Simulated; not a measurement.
# O6Li2Nb2, PBEsol: a self-consistent calculation at fixed positions

Program: an electronic-structure code (development build), plane waves with its own PAW datasets. The cell is a slab in vacuum. It was generated, and needn't be a real material.

## Input

Lengths are in Å, energies in eV and positions fractional. Keys for the starting density, mixing and convergence are left out.

```yaml
crystal:
  lattice:
    - [5.669257, 0.0, 0.0]
    - [-2.519127, -4.649156, 0.0]
    - [0.0, 0.0, 21.32234317]
  atoms:
    - { symbol: O, position: [0.064619, 0.605218, 0.51605828] }
    - { symbol: O, position: [0.198676, 0.195438, 0.42505841] }
    - { symbol: O, position: [0.007408, 0.081597, 0.56439023] }
    - { symbol: O, position: [0.551388, 0.130283, 0.5180158] }
    - { symbol: O, position: [0.680467, 0.728478, 0.46232167] }
    - { symbol: O, position: [0.769551, 0.266166, 0.40836296] }
    - { symbol: Li, position: [0.689081, 0.582305, 0.55062395] }
    - { symbol: Li, position: [0.302493, 0.864081, 0.42580729] }
    - { symbol: Nb, position: [0.923254, 0.179579, 0.48233359] }
    - { symbol: Nb, position: [0.248223, 0.845509, 0.59163704] }
kpoints:
  mp_grid: { grid: [4, 4, 1], shift: [0.0, 0.0, 0.0] }
magnetization:
  spin_polarized: false
scf:
  occupations: { method: fermi_dirac }
hamiltonian:
  pseudopotentials: { kind: paw }
  xc: pbesol
basis:
  ecutwfc: 420
```

## Result

- Free energy: -12756.1486 eV per cell, -1275.6149 eV per atom (its zero depends on the PAW datasets)
- Energy extrapolated to zero smearing: -12755.9620 eV per cell
- Valence electrons: 68
- k-points at the start of the run: 10
- Spin: not polarised

Electrons near each atom are the smooth valence density's integral over a sphere (radii in Å: O 0.95, Li 1.40, Nb 1.40). The spheres may overlap, only waves up to 11 Å⁻¹ are summed, and the values aren't ionic charges.

| Atom | Electrons |
|---|---|
| O 1 | 5.58 |
| O 2 | 5.47 |
| O 3 | 5.57 |
| O 4 | 5.48 |
| O 5 | 5.40 |
| O 6 | 5.42 |
| Li 7 | 2.80 |
| Li 8 | 2.45 |
| Nb 9 | 11.82 |
| Nb 10 | 11.04 |

Long-wave Fourier components of the smooth valence density, as its integral over the cell times exp(-iG·r), in electrons:

| h k l | d, Å | Re | Im |
|---|---|---|---|
| 0 0 1 | 21.322 | -62.4 | 1.19 |
| 0 0 2 | 10.661 | 47.5 | -1.51 |
| 0 0 3 | 7.107 | -28.2 | 0.80 |
| 0 0 4 | 5.331 | 10.2 | 0.42 |
| 1 0 0 | 4.985 | 12.6 | -0.52 |
| 1 0 1 | 4.854 | -5.77 | 0.07 |
| 1 0 -1 | 4.854 | -17.8 | -1.40 |
| 1 -1 0 | 4.693 | -8.07 | 1.91 |
| 0 1 0 | 4.649 | 13.5 | -6.47 |
| 1 -1 1 | 4.584 | 10.6 | -5.13 |
| 1 -1 -1 | 4.584 | 3.14 | 0.04 |
| 0 1 1 | 4.542 | -19.5 | 8.98 |
| 0 1 -1 | 4.542 | -4.55 | 3.60 |
| 1 0 2 | 4.515 | -0.07 | 2.39 |

This state isn't known to be the ground state.
